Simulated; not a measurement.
# Gd2Mn2Si2, PBE: a self-consistent calculation at fixed positions

Program: an electronic-structure code (development build), plane waves with its own PAW datasets. The cell is strained, with displaced atoms. It was generated, and needn't be a real material.

## Input

Lengths are in Å, energies in eV and positions fractional. Keys for the starting density, mixing and convergence are left out.

```yaml
crystal:
  lattice:
    - [3.965983, 0.036153, -0.115009]
    - [0.036153, 3.86455, -0.012561]
    - [-0.205046, -0.022395, 6.885072]
  atoms:
    - { symbol: Gd, position: [0.262339, 0.264158, 0.634809] }
    - { symbol: Gd, position: [0.719223, 0.741567, 0.338799] }
    - { symbol: Mn, position: [0.736469, 0.273617, 0.011793] }
    - { symbol: Mn, position: [0.237192, 0.739553, 0.010108] }
    - { symbol: Si, position: [0.248822, 0.283568, 0.219592] }
    - { symbol: Si, position: [0.749093, 0.73174, 0.776508] }
kpoints:
  mp_grid: { grid: [5, 5, 3], shift: [0.0, 0.5, 0.0] }
magnetization:
  spin_polarized: true
scf:
  occupations: { method: fermi_dirac }
hamiltonian:
  pseudopotentials: { kind: paw }
  xc: pbe
basis:
  ecutwfc: 420
```

## Result

- Free energy: -27736.2230 eV per cell, -4622.7038 eV per atom (its zero depends on the PAW datasets)
- Energy extrapolated to zero smearing: -27736.1440 eV per cell
- Valence electrons: 74
- k-points at the start of the run: 38
- Spin: collinear
- Total spin moment of the cell: about -10.6 μB

Electrons near each atom are the smooth valence density's integral over a sphere (radii in Å: Gd 1.40, Mn 1.40, Si 1.40). The spheres may overlap, only waves up to 11 Å⁻¹ are summed, and the values aren't ionic charges. The spin moments are the program's own, from other spheres that don't overlap.

| Atom | Electrons | Spin moment, μB |
|---|---|---|
| Gd 1 | 15.87 | -7.07 |
| Gd 2 | 15.97 | -7.02 |
| Mn 3 | 14.68 | 2.11 |
| Mn 4 | 14.71 | 2.03 |
| Si 5 | 3.84 | -0.04 |
| Si 6 | 3.58 | -0.05 |

Long-wave Fourier components of the smooth valence density, as its integral over the cell times exp(-iG·r), in electrons:

| h k l | d, Å | Re | Im |
|---|---|---|---|
| 0 0 1 | 6.876 | 9.93 | -3.48 |
| 1 0 0 | 3.960 | -3.54 | -0.20 |
| 0 1 0 | 3.864 | -5.03 | 0.18 |
| 1 0 -1 | 3.522 | -13.8 | 0.35 |
| 0 0 2 | 3.438 | 12.7 | -4.27 |
| 0 1 -1 | 3.377 | -16.8 | 1.49 |
| 0 1 1 | 3.360 | 13.7 | 1.64 |
| 1 0 1 | 3.348 | 17.0 | 2.75 |
| 1 1 0 | 2.791 | -1.09 | 0.15 |
| 1 -1 0 | 2.741 | 1.38 | -0.87 |
| 1 0 -2 | 2.675 | 18.6 | -2.05 |
| 1 1 -1 | 2.628 | 32.1 | 1.50 |
| 1 -1 -1 | 2.579 | -29.9 | -3.47 |
| 0 1 -2 | 2.576 | 16.0 | -3.42 |

This state isn't known to be the ground state.
